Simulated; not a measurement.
# Pd2F4, PBE +U: a self-consistent calculation at fixed positions

Program: an electronic-structure code (development build), plane waves with its own PAW datasets. The cell is a known structure type with other elements put in, at an estimated volume. It was generated, and needn't be a real material.

## Input

Lengths are in Å, energies in eV and positions fractional. Keys for the starting density, mixing and convergence are left out.

```yaml
crystal:
  lattice:
    - [5.1953918, 0.0, 0.0]
    - [0.0, 5.1953918, 0.0]
    - [0.0, 0.0, 3.41519951]
  atoms:
    - { symbol: Pd, position: [0.0, 0.0, 0.0], spin: 2.0 }
    - { symbol: Pd, position: [0.5, 0.5, 0.5], spin: 2.0 }
    - { symbol: F, position: [0.304, 0.304, 0.0] }
    - { symbol: F, position: [0.696, 0.696, 0.0] }
    - { symbol: F, position: [0.804, 0.196, 0.5] }
    - { symbol: F, position: [0.196, 0.804, 0.5] }
kpoints:
  mp_grid: { grid: [4, 4, 5], shift: [0.0, 0.0, 0.0] }
magnetization:
  spin_polarized: true
scf:
  occupations: { method: fermi_dirac }
hamiltonian:
  pseudopotentials: { kind: paw }
  xc: pbe
  hubbard:
    projectors: all-electron-ortho-atomic
    sites: [{ species: Pd, l: d, u_eff: 2.51 }]
basis:
  ecutwfc: 420
```

## Result

- Free energy: -17173.3493 eV per cell, -2862.2249 eV per atom (its zero depends on the PAW datasets)
- Energy extrapolated to zero smearing: -17173.3492 eV per cell
- Valence electrons: 64
- k-points at the start of the run: 42 (the crystal's symmetry wasn't imposed)
- Spin: collinear
- Total spin moment of the cell: about 0.0 μB

Electrons near each atom are the smooth valence density's integral over a sphere (radii in Å: Pd 1.40, F 0.96). The spheres may overlap, only waves up to 11 Å⁻¹ are summed, and the values aren't ionic charges. The spin moments are the program's own, from other spheres that don't overlap.

| Atom | Electrons | Spin moment, μB |
|---|---|---|
| Pd 1 | 16.76 | -1.35 |
| Pd 2 | 16.76 | 1.35 |
| F 3 | 6.65 | 0.07 |
| F 4 | 6.65 | 0.07 |
| F 5 | 6.65 | -0.07 |
| F 6 | 6.65 | -0.07 |

Long-wave Fourier components of the smooth valence density, as its integral over the cell times exp(-iG·r), in electrons:

| h k l | d, Å | Re | Im |
|---|---|---|---|
| 1 1 0 | 3.674 | 28.7 | 0.00 |
| 1 -1 0 | 3.674 | 28.7 | 0.00 |
| 0 1 1 | 2.854 | 15.1 | 0.00 |
| 0 1 -1 | 2.854 | 15.1 | 0.00 |
| 1 0 1 | 2.854 | 15.1 | 0.00 |
| 1 0 -1 | 2.854 | 15.1 | 0.00 |
| 0 2 0 | 2.598 | 4.87 | 0.00 |
| 2 0 0 | 2.598 | 4.87 | 0.00 |
| 1 1 1 | 2.501 | -17.3 | 0.00 |
| 1 1 -1 | 2.501 | -17.3 | 0.00 |
| 1 -1 1 | 2.501 | 17.3 | 0.00 |
| 1 -1 -1 | 2.501 | 17.3 | 0.00 |
| 1 2 0 | 2.323 | 10.9 | 0.00 |
| 1 -2 0 | 2.323 | -10.9 | 0.00 |

This state isn't known to be the ground state.
